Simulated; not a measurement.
# Br6Ir2, PBE: a self-consistent calculation at fixed positions

Program: an electronic-structure code (development build), plane waves with its own PAW datasets. The cell is a slab in vacuum. It was generated, and needn't be a real material.

## Input

Lengths are in Å, energies in eV and positions fractional. Keys for the starting density, mixing and convergence are left out.

```yaml
crystal:
  lattice:
    - [6.04113, 0.0, 0.0]
    - [-1.429329, -10.600575, 0.0]
    - [0.0, 0.0, 12.337509]
  atoms:
    - { symbol: Br, position: [0.200753, 0.859989, 0.053608] }
    - { symbol: Br, position: [0.001617, 0.561539, 0.197756] }
    - { symbol: Br, position: [0.505746, 0.412497, 0.107484] }
    - { symbol: Br, position: [0.277363, 0.131133, 0.213182] }
    - { symbol: Ir, position: [0.593985, 0.207903, 0.128785] }
    - { symbol: Ir, position: [0.099683, 0.088338, 0.046627] }
    - { symbol: Br, position: [0.957782, 0.27773, 0.019642] }
    - { symbol: Br, position: [0.756111, 0.01367, 0.134561] }
kpoints:
  mp_grid: { grid: [3, 2, 1], shift: [0.5, 0.0, 0.0] }
magnetization:
  spin_polarized: false
scf:
  occupations: { method: fermi_dirac }
  lower_state_search: "off"
hamiltonian:
  pseudopotentials: { kind: paw }
  xc: pbe
basis:
  ecutwfc: 420
```

## Result

- Free energy: -40566.8400 eV per cell, -5070.8550 eV per atom (its zero depends on the PAW datasets)
- Energy extrapolated to zero smearing: -40566.6780 eV per cell
- Valence electrons: 76
- k-points at the start of the run: 4
- Spin: not polarised

Electrons near each atom are the smooth valence density's integral over a sphere (radii in Å: Br 1.40, Ir 1.40). The spheres may overlap, only waves up to 11 Å⁻¹ are summed, and the values aren't ionic charges.

| Atom | Electrons |
|---|---|
| Br 1 | 5.97 |
| Br 2 | 5.83 |
| Br 3 | 6.07 |
| Br 4 | 6.42 |
| Ir 5 | 16.08 |
| Ir 6 | 15.99 |
| Br 7 | 6.19 |
| Br 8 | 6.21 |

Long-wave Fourier components of the smooth valence density, as the integral over the cell of the density times exp(-iG·r), in electrons:

| h k l | d, Å | Re | Im |
|---|---|---|---|
| 0 0 1 | 12.338 | 53.0 | -41.5 |
| 0 1 0 | 10.601 | 20.0 | -31.5 |
| 0 1 1 | 8.040 | 0.28 | -30.5 |
| 0 1 -1 | 8.040 | 34.2 | -15.1 |
| 0 0 2 | 6.169 | 12.5 | -44.8 |
| 1 0 0 | 5.987 | 6.10 | -4.06 |
| 1 -1 0 | 5.540 | 0.45 | -14.1 |
| 1 0 1 | 5.386 | 7.62 | -0.65 |
| 1 0 -1 | 5.386 | 6.11 | -6.39 |
| 0 1 2 | 5.332 | -9.29 | -17.7 |
| 0 1 -2 | 5.332 | 30.9 | 5.61 |
| 0 2 0 | 5.300 | -0.98 | -17.7 |
| 1 -1 1 | 5.054 | -7.92 | -3.36 |
| 1 -1 -1 | 5.054 | 14.8 | -11.1 |

This state isn't known to be the ground state.
